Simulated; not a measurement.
# Cs2CaH4, r2SCAN: a self-consistent calculation at fixed positions

Program: an electronic-structure code (development build), plane waves with its own PAW datasets. The cell is a known structure type with other elements put in, at an estimated volume. It was generated, and needn't be a real material.

## Input

Lengths are in Å, energies in eV and positions fractional. Keys for the starting density, mixing and convergence are left out.

```yaml
crystal:
  lattice:
    - [0.0, 4.524663, 0.0]
    - [4.524663, 0.0, 0.0]
    - [2.262331, 2.262331, -7.460624]
  atoms:
    - { symbol: Cs, position: [0.35, 0.35, 0.3] }
    - { symbol: Cs, position: [0.65, 0.65, 0.7] }
    - { symbol: Ca, position: [0.0, 0.0, 0.0] }
    - { symbol: H, position: [0.15, 0.15, 0.7] }
    - { symbol: H, position: [0.85, 0.85, 0.3] }
    - { symbol: H, position: [0.0, 0.5, 0.0] }
    - { symbol: H, position: [0.5, 0.0, 0.0] }
kpoints:
  mp_grid: { grid: [4, 4, 3], shift: [0.0, 0.0, 0.0] }
magnetization:
  spin_polarized: false
scf:
  occupations: { method: fermi_dirac }
  lower_state_search: "off"
hamiltonian:
  pseudopotentials: { kind: paw }
  xc: r2scan
basis:
  ecutwfc: 500
```

## Result

- Free energy: -13260.3958 eV per cell, -1894.3423 eV per atom (its zero depends on the PAW datasets)
- Energy extrapolated to zero smearing: -13260.3958 eV per cell
- Valence electrons: 32
- k-points at the start of the run: 17
- Spin: not polarised

Electrons near each atom are the smooth valence density's integral over a sphere (radii in Å: Cs 1.40, Ca 1.40, H 0.66). The spheres may overlap, only waves up to 11 Å⁻¹ are summed, and the values aren't ionic charges.

| Atom | Electrons |
|---|---|
| Cs 1 | 6.69 |
| Cs 2 | 6.69 |
| Ca 3 | 8.44 |
| H 4 | 0.64 |
| H 5 | 0.64 |
| H 6 | 0.66 |
| H 7 | 0.66 |

Long-wave Fourier components of the smooth valence density, as its integral over the cell times exp(-iG·r), in electrons:

| h k l | d, Å | Re | Im |
|---|---|---|---|
| 0 0 1 | 7.461 | 5.74 | 0.00 |
| 0 1 0 | 4.330 | 2.39 | 0.00 |
| 0 1 1 | 4.330 | 2.39 | 0.00 |
| 1 0 0 | 4.330 | 2.39 | 0.00 |
| 1 0 1 | 4.330 | 2.39 | 0.00 |
| 0 0 2 | 3.730 | -0.12 | 0.00 |
| 0 1 2 | 3.347 | 11.2 | 0.00 |
| 1 0 2 | 3.347 | 11.2 | 0.00 |
| 0 1 -1 | 3.347 | 11.2 | 0.00 |
| 1 0 -1 | 3.347 | 11.2 | 0.00 |
| 1 1 1 | 3.199 | 12.7 | 0.00 |
| 1 -1 0 | 3.199 | 12.7 | 0.00 |
| 1 1 0 | 2.940 | 1.51 | 0.00 |
| 1 1 2 | 2.940 | 1.51 | 0.00 |

This state isn't known to be the ground state.
